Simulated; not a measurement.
# La2O3, PBE0: a self-consistent calculation at fixed positions

Program: an electronic-structure code (development build), plane waves with its own PAW datasets. The cell is strained, with displaced atoms. It was generated, and needn't be a real material.

## Input

Lengths are in Å, energies in eV and positions fractional. Keys for the starting density, mixing and convergence are left out.

```yaml
crystal:
  lattice:
    - [3.824268, 0.015283, -0.036955]
    - [-1.898898, 3.366659, 0.055399]
    - [-0.057549, 0.066391, 6.11321]
  atoms:
    - { symbol: La, position: [0.339332, 0.65071, 0.247049] }
    - { symbol: La, position: [0.651414, 0.322102, 0.748193] }
    - { symbol: O, position: [0.22153, 0.224684, 0.003073] }
    - { symbol: O, position: [0.770916, 0.003853, 0.004357] }
    - { symbol: O, position: [0.00131, 0.774517, 0.99462] }
kpoints:
  mp_grid: { grid: [3, 3, 2], shift: [0, 0, 0] }
magnetization:
  spin_polarized: false
scf:
  occupations: { method: fermi_dirac }
hamiltonian:
  pseudopotentials: { kind: paw }
  xc: pbe0
basis:
  ecutwfc: 420
```

## Result

The hybrid ran on the mesh above. Its free energy and density were then corrected to a 5×5×3 mesh, by adding the change that a PBE run showed between the two meshes.

- Free energy: -14198.2266 eV per cell, -2839.6453 eV per atom (its zero depends on the PAW datasets)
- Valence electrons: 40
- k-points at the start of the run: 10
- Spin: not polarised

Electrons near each atom are the smooth valence density's integral over a sphere (radii in Å: La 1.40, O 0.95). The spheres may overlap, only waves up to 11 Å⁻¹ are summed, and the values aren't ionic charges.

| Atom | Electrons |
|---|---|
| La 1 | 8.62 |
| La 2 | 8.56 |
| O 3 | 6.00 |
| O 4 | 6.01 |
| O 5 | 5.96 |

Long-wave Fourier components of the smooth valence density, as its integral over the cell times exp(-iG·r), in electrons:

| h k l | d, Å | Re | Im |
|---|---|---|---|
| 0 0 1 | 6.111 | 16.7 | -0.07 |
| 0 1 0 | 3.374 | 1.10 | -0.49 |
| 1 0 0 | 3.338 | 0.70 | -0.17 |
| 1 -1 0 | 3.315 | 1.67 | 0.34 |
| 0 0 2 | 3.056 | 5.17 | -0.38 |
| 0 1 1 | 2.981 | 12.0 | 0.47 |
| 1 -1 -1 | 2.948 | -2.26 | 0.68 |
| 1 0 -1 | 2.937 | 11.8 | -0.03 |
| 0 1 -1 | 2.926 | -1.09 | -0.47 |
| 1 0 1 | 2.922 | -1.08 | -0.15 |
| 1 -1 1 | 2.881 | 12.1 | -0.26 |
| 0 1 2 | 2.290 | 6.35 | 0.01 |
| 1 -1 -2 | 2.278 | 5.67 | 0.04 |
| 1 0 -2 | 2.261 | 6.71 | -0.20 |

This state isn't known to be the ground state.
